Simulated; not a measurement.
# O6Tl6F2C2, a composed functional: a self-consistent calculation at fixed positions

Program: an electronic-structure code (development build), plane waves with its own PAW datasets. The cell is strained, with displaced atoms. It was generated, and needn't be a real material.

## Input

Lengths are in Å, energies in eV and positions fractional. Keys for the starting density, mixing and convergence are left out.

```yaml
crystal:
  lattice:
    - [3.824912, 6.074962, -0.02319]
    - [-3.516956, 5.953635, -0.145149]
    - [0.098558, -0.080425, 6.288338]
  atoms:
    - { symbol: O, position: [0.671241, 0.522151, 0.280205] }
    - { symbol: O, position: [0.317608, 0.504505, 0.754743] }
    - { symbol: O, position: [0.780699, 0.183887, 0.255153] }
    - { symbol: O, position: [0.200354, 0.807073, 0.748573] }
    - { symbol: O, position: [0.017335, 0.29491, 0.255435] }
    - { symbol: O, position: [0.003535, 0.69052, 0.761114] }
    - { symbol: Tl, position: [0.263118, 0.904017, 0.26142] }
    - { symbol: Tl, position: [0.752247, 0.085777, 0.741123] }
    - { symbol: Tl, position: [0.84687, 0.751325, 0.254757] }
    - { symbol: Tl, position: [0.159931, 0.24698, 0.762773] }
    - { symbol: F, position: [0.486427, 0.007884, 0.996518] }
    - { symbol: F, position: [0.500425, 0.994315, 0.50019] }
    - { symbol: C, position: [0.831218, 0.326476, 0.255563] }
    - { symbol: C, position: [0.168531, 0.663571, 0.740701] }
    - { symbol: Tl, position: [0.402889, 0.346248, 0.258884] }
    - { symbol: Tl, position: [0.601348, 0.650184, 0.745936] }
kpoints:
  mp_grid: { grid: [3, 3, 3], shift: [0.0, 0.0, 0.0] }
magnetization:
  spin_polarized: false
scf:
  occupations: { method: fermi_dirac }
  lower_state_search: "off"
hamiltonian:
  pseudopotentials: { kind: paw }
  xc: { exchange: { b88: 0.75, slater: 0.25 }, correlation: pbe }
basis:
  ecutwfc: 420
```

## Result

- Free energy: -73744.5383 eV per cell, -4609.0336 eV per atom (its zero depends on the PAW datasets)
- Energy extrapolated to zero smearing: -73744.5378 eV per cell
- Valence electrons: 136
- k-points at the start of the run: 14
- Spin: not polarised

Electrons near each atom are the smooth valence density's integral over a sphere (radii in Å: O 0.95, Tl 1.40, F 0.96, C 1.06). The spheres may overlap, only waves up to 11 Å⁻¹ are summed, and the values aren't ionic charges.

| Atom | Electrons |
|---|---|
| O 1 | 5.89 |
| O 2 | 6.23 |
| O 3 | 6.09 |
| O 4 | 6.28 |
| O 5 | 5.98 |
| O 6 | 6.26 |
| Tl 7 | 11.17 |
| Tl 8 | 11.16 |
| Tl 9 | 11.17 |
| Tl 10 | 11.17 |
| F 11 | 6.63 |
| F 12 | 6.64 |
| C 13 | 6.42 |
| C 14 | 8.38 |
| Tl 15 | 11.18 |
| Tl 16 | 11.16 |

Long-wave Fourier components of the smooth valence density, as its integral over the cell times exp(-iG·r), in electrons:

| h k l | d, Å | Re | Im |
|---|---|---|---|
| 1 0 0 | 6.383 | -7.36 | -1.36 |
| 0 0 1 | 6.284 | -2.97 | 0.32 |
| 0 1 0 | 6.144 | 5.43 | 1.21 |
| 1 1 0 | 6.009 | -5.30 | 0.60 |
| 1 0 1 | 4.510 | 11.4 | -0.70 |
| 0 1 -1 | 4.489 | 10.8 | -0.36 |
| 1 0 -1 | 4.447 | -8.66 | -3.71 |
| 1 1 -1 | 4.404 | 7.82 | 0.14 |
| 0 1 1 | 4.304 | -10.2 | -1.61 |
| 1 1 1 | 4.284 | -11.2 | 1.39 |
| 1 -1 0 | 3.667 | -2.44 | 0.16 |
| 2 1 0 | 3.581 | 0.52 | 2.73 |
| 1 2 0 | 3.454 | -4.11 | 0.64 |
| 1 -1 1 | 3.214 | -18.1 | -0.72 |

This state isn't known to be the ground state.
